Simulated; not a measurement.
# Mn20C8, PBE: a self-consistent calculation at fixed positions

Program: an electronic-structure code (development build), plane waves with its own PAW datasets. The cell is a slab in vacuum. It was generated, and needn't be a real material.

## Input

Lengths are in Å, energies in eV and positions fractional. Keys for the starting density, mixing and convergence are left out.

```yaml
crystal:
  lattice:
    - [6.391113, 0.0, 0.0]
    - [0.624447, 5.114073, 0.0]
    - [0.0, 0.0, 24.92466315]
  atoms:
    - { symbol: Mn, position: [0.120944, 0.581982, 0.37865554] }
    - { symbol: Mn, position: [0.850498, 0.636131, 0.54902444] }
    - { symbol: Mn, position: [0.765822, 0.943338, 0.34102768] }
    - { symbol: Mn, position: [0.50211, 0.99388, 0.51400745] }
    - { symbol: Mn, position: [0.562645, 0.470155, 0.4850181] }
    - { symbol: Mn, position: [0.298028, 0.529417, 0.65577678] }
    - { symbol: Mn, position: [0.187207, 0.061112, 0.34477418] }
    - { symbol: Mn, position: [0.904206, 0.103063, 0.51873745] }
    - { symbol: Mn, position: [0.19376, 0.743321, 0.48047805] }
    - { symbol: Mn, position: [0.944486, 0.781169, 0.65897232] }
    - { symbol: Mn, position: [0.437786, 0.819621, 0.40555208] }
    - { symbol: Mn, position: [0.157767, 0.870461, 0.57603364] }
    - { symbol: Mn, position: [0.467239, 0.314868, 0.3755488] }
    - { symbol: Mn, position: [0.209843, 0.355965, 0.54399429] }
    - { symbol: Mn, position: [0.257298, 0.236903, 0.45170497] }
    - { symbol: Mn, position: [0.972987, 0.276879, 0.62801761] }
    - { symbol: Mn, position: [0.801689, 0.777342, 0.44392414] }
    - { symbol: Mn, position: [0.536154, 0.825275, 0.6196735] }
    - { symbol: Mn, position: [0.871036, 0.278668, 0.41424815] }
    - { symbol: Mn, position: [0.59442, 0.324254, 0.58441147] }
    - { symbol: C, position: [0.077531, 0.937066, 0.41852258] }
    - { symbol: C, position: [0.810527, 0.000414, 0.58602815] }
    - { symbol: C, position: [0.693685, 0.581555, 0.3767642] }
    - { symbol: C, position: [0.428418, 0.63482, 0.54942326] }
    - { symbol: C, position: [0.588363, 0.104117, 0.44267504] }
    - { symbol: C, position: [0.320019, 0.153892, 0.6160487] }
    - { symbol: C, position: [0.971052, 0.470592, 0.48147471] }
    - { symbol: C, position: [0.713249, 0.521011, 0.65515674] }
kpoints:
  mp_grid: { grid: [3, 4, 1], shift: [0.0, 0.0, 0.0] }
magnetization:
  spin_polarized: false
scf:
  occupations: { method: fermi_dirac, width: 0.1157 }
  lower_state_search: "off"
hamiltonian:
  pseudopotentials: { kind: paw }
  xc: pbe
efield:
  axis: 3
  dipole_correction: true
basis:
  ecutwfc: 420
```

## Result

- Free energy: -79966.6884 eV per cell, -2855.9532 eV per atom (its zero depends on the PAW datasets)
- Energy extrapolated to zero smearing: -79965.5756 eV per cell
- Valence electrons: 332
- k-points at the start of the run: 7
- Spin: not polarised

Electrons near each atom are the smooth valence density's integral over a sphere (radii in Å: Mn 1.40, C 1.06). The spheres may overlap, only waves up to 11 Å⁻¹ are summed, and the values aren't ionic charges.

| Atom | Electrons |
|---|---|
| Mn 1 | 14.61 |
| Mn 2 | 14.98 |
| Mn 3 | 14.18 |
| Mn 4 | 15.02 |
| Mn 5 | 15.01 |
| Mn 6 | 14.34 |
| Mn 7 | 14.42 |
| Mn 8 | 15.12 |
| Mn 9 | 15.23 |
| Mn 10 | 14.43 |
| Mn 11 | 15.07 |
| Mn 12 | 15.08 |
| Mn 13 | 14.83 |
| Mn 14 | 15.07 |
| Mn 15 | 15.14 |
| Mn 16 | 14.72 |
| Mn 17 | 15.31 |
| Mn 18 | 14.97 |
| Mn 19 | 15.13 |
| Mn 20 | 15.16 |
| C 21 | 3.89 |
| C 22 | 3.91 |
| C 23 | 3.68 |
| C 24 | 3.89 |
| C 25 | 3.91 |
| C 26 | 3.67 |
| C 27 | 3.87 |
| C 28 | 3.56 |

Long-wave Fourier components of the smooth valence density, as its integral over the cell times exp(-iG·r), in electrons:

| h k l | d, Å | Re | Im |
|---|---|---|---|
| 0 0 1 | 24.925 | -269 | -0.01 |
| 0 0 2 | 12.462 | 124 | 1.34 |
| 0 0 3 | 8.308 | 9.74 | -3.07 |
| 1 0 0 | 6.344 | 8.06 | -9.79 |
| 0 0 4 | 6.231 | -62.0 | 2.61 |
| 1 0 1 | 6.148 | -5.18 | 13.2 |
| 1 0 -1 | 6.148 | -1.37 | 1.45 |
| 1 0 2 | 5.654 | -1.77 | -9.00 |
| 1 0 -2 | 5.654 | -9.77 | 5.55 |
| 0 1 0 | 5.114 | 3.33 | 7.92 |
| 1 0 3 | 5.042 | 4.01 | 0.76 |
| 1 0 -3 | 5.042 | 13.9 | -6.86 |
| 0 1 1 | 5.010 | -11.0 | -21.5 |
| 0 1 -1 | 5.010 | 8.31 | 14.4 |

This state isn't known to be the ground state.
